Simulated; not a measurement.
# IrCs2Br6, PBE +U: a self-consistent calculation at fixed positions

Program: an electronic-structure code (development build), plane waves with its own PAW datasets. The cell is a known structure type with other elements put in, at an estimated volume. It was generated, and needn't be a real material.

## Input

Lengths are in Å, energies in eV and positions fractional. Keys for the starting density, mixing and convergence are left out.

```yaml
crystal:
  lattice:
    - [0.0, 5.62658753, 5.62658753]
    - [5.62658753, 0.0, 5.62658753]
    - [5.62658753, 5.62658753, 0.0]
  atoms:
    - { symbol: Ir, position: [0.0, 0.0, 0.0], spin: 5.0 }
    - { symbol: Cs, position: [0.25, 0.25, 0.25] }
    - { symbol: Cs, position: [0.75, 0.75, 0.75] }
    - { symbol: Br, position: [0.778446967, 0.221553033, 0.221553033] }
    - { symbol: Br, position: [0.221553033, 0.778446967, 0.778446967] }
    - { symbol: Br, position: [0.221553033, 0.778446967, 0.221553033] }
    - { symbol: Br, position: [0.778446967, 0.221553033, 0.778446967] }
    - { symbol: Br, position: [0.221553033, 0.221553033, 0.778446967] }
    - { symbol: Br, position: [0.778446967, 0.778446967, 0.221553033] }
kpoints:
  mp_grid: { grid: [3, 3, 3], shift: [0.0, 0.0, 0.0] }
magnetization:
  spin_polarized: true
scf:
  occupations: { method: fermi_dirac }
hamiltonian:
  pseudopotentials: { kind: paw }
  xc: pbe
  hubbard:
    projectors: all-electron-ortho-atomic
    sites: [{ species: Ir, l: d, u_eff: 2.23 }]
basis:
  ecutwfc: 420
```

## Result

- Free energy: -39983.4332 eV per cell, -4442.6037 eV per atom (its zero depends on the PAW datasets)
- Energy extrapolated to zero smearing: -39983.3977 eV per cell
- Valence electrons: 77
- k-points at the start of the run: 14 (the crystal's symmetry wasn't imposed)
- Spin: collinear
- Total spin moment of the cell: about 0.9 μB

Electrons near each atom are the smooth valence density's integral over a sphere (radii in Å: Ir 1.40, Cs 1.40, Br 1.40). The spheres may overlap, only waves up to 11 Å⁻¹ are summed, and the values aren't ionic charges. The spin moments are the program's own, from other spheres that don't overlap.

| Atom | Electrons | Spin moment, μB |
|---|---|---|
| Ir 1 | 15.89 | 0.55 |
| Cs 2 | 6.67 | 0.00 |
| Cs 3 | 6.67 | 0.00 |
| Br 4 | 6.08 | 0.03 |
| Br 5 | 6.08 | 0.03 |
| Br 6 | 6.08 | 0.03 |
| Br 7 | 6.08 | 0.03 |
| Br 8 | 6.08 | 0.03 |
| Br 9 | 6.08 | 0.03 |

Eigenvalues of the Hubbard occupation matrices (spin up; spin down):

- Ir 1 5d: 0.57 0.57 0.99 0.99 0.99; 0.45 0.54 0.54 0.98 0.98

Long-wave Fourier components of the smooth valence density, as its integral over the cell times exp(-iG·r), in electrons:

| h k l | d, Å | Re | Im |
|---|---|---|---|
| 0 1 0 | 6.497 | 21.1 | 0.00 |
| 1 0 0 | 6.497 | 21.1 | 0.00 |
| 0 0 1 | 6.497 | 21.1 | 0.00 |
| 1 1 1 | 6.497 | 21.1 | 0.00 |
| 0 1 1 | 5.627 | 13.3 | 0.00 |
| 1 0 1 | 5.627 | 13.3 | 0.00 |
| 1 1 0 | 5.627 | 13.3 | 0.00 |
| 0 1 -1 | 3.979 | 13.9 | 0.00 |
| 1 0 -1 | 3.979 | 13.8 | 0.00 |
| 1 1 2 | 3.979 | 13.8 | 0.00 |
| 1 2 1 | 3.979 | 13.9 | 0.00 |
| 1 -1 0 | 3.979 | 13.9 | 0.00 |
| 2 1 1 | 3.979 | 13.8 | 0.00 |
| 0 2 1 | 3.393 | 9.84 | 0.00 |

This state isn't known to be the ground state.
